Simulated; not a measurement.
# NaLi5Sn4, PBE: a self-consistent calculation at fixed positions

Program: an electronic-structure code (development build), plane waves with its own PAW datasets. The cell is strained, with displaced atoms. It was generated, and needn't be a real material.

## Input

Lengths are in Å, energies in eV and positions fractional. Keys for the starting density, mixing and convergence are left out.

```yaml
crystal:
  lattice:
    - [4.774318, 0.015132, -0.027485]
    - [-2.374055, 4.070355, 0.019512]
    - [-2.444492, 1.366697, 10.881077]
  atoms:
    - { symbol: Na, position: [0.459755, 0.453878, 0.512203] }
    - { symbol: Li, position: [0.541671, 0.306075, 0.785466] }
    - { symbol: Li, position: [0.882652, 0.058607, 0.82553] }
    - { symbol: Sn, position: [0.754184, 0.294981, 0.294577] }
    - { symbol: Sn, position: [0.648858, 0.276871, 0.028996] }
    - { symbol: Li, position: [0.725748, 0.139182, 0.536833] }
    - { symbol: Sn, position: [0.189806, 0.736865, 0.651448] }
    - { symbol: Li, position: [0.044443, 0.938784, 0.17806] }
    - { symbol: Sn, position: [0.397737, 0.720633, 0.950968] }
    - { symbol: Li, position: [0.140445, 0.804664, 0.436914] }
kpoints:
  mp_grid: { grid: [5, 5, 2], shift: [0.0, 0.0, 0.5] }
magnetization:
  spin_polarized: false
scf:
  occupations: { method: fermi_dirac }
  lower_state_search: "off"
hamiltonian:
  pseudopotentials: { kind: paw }
  xc: pbe
basis:
  ecutwfc: 420
```

## Result

- Free energy: -26606.5884 eV per cell, -2660.6588 eV per atom (its zero depends on the PAW datasets)
- Energy extrapolated to zero smearing: -26606.5324 eV per cell
- Valence electrons: 80
- k-points at the start of the run: 25
- Spin: not polarised

Electrons near each atom are the smooth valence density's integral over a sphere (radii in Å: Na 1.40, Li 1.40, Sn 1.40). The spheres may overlap, only waves up to 11 Å⁻¹ are summed, and the values aren't ionic charges.

| Atom | Electrons |
|---|---|
| Na 1 | 8.40 |
| Li 2 | 2.73 |
| Li 3 | 2.64 |
| Sn 4 | 12.22 |
| Sn 5 | 12.40 |
| Li 6 | 2.82 |
| Sn 7 | 12.33 |
| Li 8 | 2.55 |
| Sn 9 | 12.38 |
| Li 10 | 2.94 |

Long-wave Fourier components of the smooth valence density, as its integral over the cell times exp(-iG·r), in electrons:

| h k l | d, Å | Re | Im |
|---|---|---|---|
| 0 0 1 | 10.865 | 3.41 | 2.62 |
| 0 0 2 | 5.432 | 13.2 | -1.72 |
| 1 0 0 | 4.095 | -14.7 | 2.76 |
| 1 -1 -1 | 4.082 | -0.23 | 3.18 |
| 0 1 0 | 4.045 | -8.91 | -3.28 |
| 1 0 -1 | 4.013 | -25.7 | 8.90 |
| 1 -1 0 | 3.973 | -23.5 | -6.21 |
| 0 1 1 | 3.958 | -13.0 | -1.54 |
| 1 -1 -2 | 3.685 | 12.8 | 2.36 |
| 1 0 1 | 3.672 | 8.41 | 4.31 |
| 0 1 -1 | 3.643 | 20.8 | -2.47 |
| 0 0 3 | 3.622 | 15.5 | 11.3 |
| 1 0 -2 | 3.503 | -11.6 | -0.07 |
| 0 1 2 | 3.462 | -2.44 | 2.62 |

This state isn't known to be the ground state.
